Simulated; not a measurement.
# SrAsPCu4, BLYP: a self-consistent calculation at fixed positions

Program: an electronic-structure code (development build), plane waves with its own PAW datasets. The cell is a crystal's, with a point defect. It was generated, and needn't be a real material.

## Input

Lengths are in Å, energies in eV and positions fractional. Keys for the starting density, mixing and convergence are left out.

```yaml
crystal:
  lattice:
    - [2.125945, 3.657264, 0.070885]
    - [-2.044547, 3.610269, -0.027048]
    - [0.155018, -2.375437, 7.721657]
  atoms:
    - { symbol: Sr, position: [0.008543, 0.997312, 0.990501] }
    - { symbol: As, position: [0.285247, 0.242232, 0.750888] }
    - { symbol: P, position: [0.762983, 0.744354, 0.256268] }
    - { symbol: Cu, position: [0.073434, 0.218054, 0.424584] }
    - { symbol: Cu, position: [0.88359, 0.847485, 0.594238] }
    - { symbol: Cu, position: [0.4559, 0.425307, 0.333312] }
    - { symbol: Cu, position: [0.575951, 0.556366, 0.688862] }
kpoints:
  mp_grid: { grid: [5, 5, 3], shift: [0.0, 0.0, 0.5] }
magnetization:
  spin_polarized: false
scf:
  occupations: { method: fermi_dirac, width: 0.0597 }
  lower_state_search: "off"
hamiltonian:
  pseudopotentials: { kind: paw }
  xc: blyp
total_charge: -1
basis:
  ecutwfc: 420
```

## Result

- Free energy: -35708.0138 eV per cell, -5101.1448 eV per atom (its zero depends on the PAW datasets)
- Energy extrapolated to zero smearing: -35708.0007 eV per cell
- Valence electrons: 107
- k-points at the start of the run: 38
- Spin: not polarised

Electrons near each atom are the smooth valence density's integral over a sphere (radii in Å: Sr 1.40, As 1.40, P 1.39, Cu 1.40). The spheres may overlap, only waves up to 11 Å⁻¹ are summed, and the values aren't ionic charges.

| Atom | Electrons |
|---|---|
| Sr 1 | 8.20 |
| As 2 | 14.46 |
| P 3 | 4.69 |
| Cu 4 | 18.75 |
| Cu 5 | 18.80 |
| Cu 6 | 18.78 |
| Cu 7 | 18.91 |

Long-wave Fourier components of the smooth valence density, as its integral over the cell times exp(-iG·r), in electrons:

| h k l | d, Å | Re | Im |
|---|---|---|---|
| 0 0 1 | 7.729 | -38.6 | 13.1 |
| 0 0 2 | 3.865 | -12.6 | 1.99 |
| 1 0 0 | 3.631 | 0.05 | -2.31 |
| 1 1 -1 | 3.583 | -1.55 | 6.94 |
| 0 1 0 | 3.520 | -10.6 | -12.7 |
| 1 1 0 | 3.478 | 8.13 | 1.30 |
| 0 1 -1 | 3.455 | 19.3 | 1.41 |
| 1 0 -1 | 3.435 | 2.09 | -1.41 |
| 1 0 1 | 3.155 | -10.3 | -5.23 |
| 1 1 -2 | 3.063 | -7.60 | -3.32 |
| 0 1 1 | 3.000 | -5.01 | 6.98 |
| 0 1 -2 | 2.883 | -6.66 | 10.6 |
| 1 1 1 | 2.876 | 2.50 | -7.71 |
| 1 0 -2 | 2.805 | 11.6 | 6.85 |

This state isn't known to be the ground state.
